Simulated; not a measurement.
# Sb2FeDy5, r2SCAN: a self-consistent calculation at fixed positions

Program: an electronic-structure code (development build), plane waves with its own PAW datasets. The cell is a crystal's, with a point defect. It was generated, and needn't be a real material.

## Input

Lengths are in Å, energies in eV and positions fractional. Keys for the starting density, mixing and convergence are left out.

```yaml
crystal:
  lattice:
    - [4.264236, 7.410386, 0.170397]
    - [-3.977706, 7.244958, 0.085705]
    - [0.043199, 0.07542, 4.102136]
  atoms:
    - { symbol: Sb, position: [0.331403, 0.327917, 0.011373] }
    - { symbol: Sb, position: [0.67272, 0.661828, 0.011845] }
    - { symbol: Fe, position: [0.001194, 0.996521, 0.49268] }
    - { symbol: Dy, position: [0.593338, 0.39745, 0.501706] }
    - { symbol: Dy, position: [0.399316, 0.007846, 0.486296] }
    - { symbol: Dy, position: [0.237339, 0.752556, 0.988913] }
    - { symbol: Dy, position: [0.766029, 0.991425, 0.001845] }
    - { symbol: Dy, position: [0.998622, 0.244515, 0.997791] }
kpoints:
  mp_grid: { grid: [3, 3, 5], shift: [0.5, 0.5, 0.0] }
magnetization:
  spin_polarized: false
scf:
  occupations: { method: fermi_dirac }
hamiltonian:
  pseudopotentials: { kind: paw }
  xc: r2scan
basis:
  ecutwfc: 500
```

## Result

- Free energy: -70554.1019 eV per cell, -8819.2627 eV per atom (its zero depends on the PAW datasets)
- Energy extrapolated to zero smearing: -70553.3262 eV per cell
- Valence electrons: 146
- k-points at the start of the run: 23
- Spin: not polarised

Electrons near each atom are the smooth valence density's integral over a sphere (radii in Å: Sb 1.40, Fe 1.40, Dy 1.40). The spheres may overlap, only waves up to 11 Å⁻¹ are summed, and the values aren't ionic charges.

| Atom | Electrons |
|---|---|
| Sb 1 | 13.26 |
| Sb 2 | 13.22 |
| Fe 3 | 15.54 |
| Dy 4 | 17.80 |
| Dy 5 | 17.81 |
| Dy 6 | 17.85 |
| Dy 7 | 17.83 |
| Dy 8 | 17.83 |

Long-wave Fourier components of the smooth valence density, as its integral over the cell times exp(-iG·r), in electrons:

| h k l | d, Å | Re | Im |
|---|---|---|---|
| 1 1 0 | 7.320 | 23.6 | -7.85 |
| 1 0 0 | 7.301 | -6.11 | -0.50 |
| 0 1 0 | 7.061 | 24.1 | -10.8 |
| 2 1 0 | 4.272 | 16.1 | -5.85 |
| 1 2 0 | 4.128 | -4.61 | 13.1 |
| 1 -1 0 | 4.118 | 16.6 | 3.35 |
| 0 0 1 | 4.100 | 23.9 | -2.32 |
| 2 2 0 | 3.660 | 8.90 | 16.5 |
| 2 0 0 | 3.650 | -2.55 | 1.41 |
| 1 1 1 | 3.632 | -10.8 | 9.81 |
| 1 0 1 | 3.629 | 17.8 | 2.14 |
| 0 1 1 | 3.546 | -11.3 | 7.85 |
| 0 1 -1 | 3.545 | -9.87 | 10.5 |
| 0 2 0 | 3.531 | 6.18 | 12.8 |

This state isn't known to be the ground state.
